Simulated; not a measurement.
# Tl6Y3, PBE: a self-consistent calculation at fixed positions

Program: an electronic-structure code (development build), plane waves with its own PAW datasets. The cell is a known structure type with other elements put in, then strained and with its atoms displaced. It was generated, and needn't be a real material.

## Input

Lengths are in Å, energies in eV and positions fractional. Keys for the starting density, mixing and convergence are left out.

```yaml
crystal:
  lattice:
    - [4.02407, 7.008372, -0.080184]
    - [-3.910073, 6.942556, -0.038315]
    - [-0.02027, -0.033122, 3.878041]
  atoms:
    - { symbol: Tl, position: [0.993628, 0.010665, 0.514115] }
    - { symbol: Tl, position: [0.226412, 0.774082, 0.015618] }
    - { symbol: Tl, position: [0.751678, 0.98297, 0.00449] }
    - { symbol: Tl, position: [0.997987, 0.244329, 0.958588] }
    - { symbol: Tl, position: [0.352612, 0.31832, 0.003287] }
    - { symbol: Tl, position: [0.644416, 0.684234, 0.964619] }
    - { symbol: "Y", position: [0.600674, 0.425828, 0.518614] }
    - { symbol: "Y", position: [0.419284, 0.010915, 0.484853] }
    - { symbol: "Y", position: [0.990072, 0.599836, 0.486867] }
kpoints:
  mp_grid: { grid: [3, 3, 5], shift: [0.0, 0.5, 0.5] }
magnetization:
  spin_polarized: false
scf:
  occupations: { method: gaussian, width: 0.1539 }
  lower_state_search: "off"
hamiltonian:
  pseudopotentials: { kind: paw }
  xc: pbe
basis:
  ecutwfc: 420
```

## Result

- Free energy: -80209.0815 eV per cell, -8912.1202 eV per atom (its zero depends on the PAW datasets)
- Energy extrapolated to zero smearing: -80209.0419 eV per cell
- Valence electrons: 111
- k-points at the start of the run: 23
- Spin: not polarised

Electrons near each atom are the smooth valence density's integral over a sphere (radii in Å: Tl 1.40, Y 1.40). The spheres may overlap, only waves up to 11 Å⁻¹ are summed, and the values aren't ionic charges.

| Atom | Electrons |
|---|---|
| Tl 1 | 11.76 |
| Tl 2 | 11.52 |
| Tl 3 | 11.52 |
| Tl 4 | 11.54 |
| Tl 5 | 11.52 |
| Tl 6 | 11.60 |
| Y 7 | 8.91 |
| Y 8 | 8.96 |
| Y 9 | 8.86 |

Long-wave Fourier components of the smooth valence density, as its integral over the cell times exp(-iG·r), in electrons:

| h k l | d, Å | Re | Im |
|---|---|---|---|
| 1 1 0 | 6.974 | 4.24 | -0.92 |
| 1 0 0 | 6.945 | 4.29 | 2.16 |
| 0 1 0 | 6.848 | 8.86 | 1.05 |
| 2 1 0 | 4.040 | 12.9 | -4.25 |
| 1 2 0 | 3.983 | 6.84 | 4.90 |
| 1 -1 0 | 3.966 | 11.0 | 2.06 |
| 0 0 1 | 3.877 | 14.3 | 3.25 |
| 2 2 0 | 3.487 | 3.69 | -5.63 |
| 2 0 0 | 3.472 | 7.24 | -1.26 |
| 0 2 0 | 3.424 | 0.97 | 0.87 |
| 1 1 -1 | 3.413 | -7.24 | -0.02 |
| 1 0 -1 | 3.411 | -1.57 | -2.43 |
| 0 1 1 | 3.375 | 0.94 | -0.06 |
| 0 1 -1 | 3.373 | -2.36 | 1.94 |

This state isn't known to be the ground state.
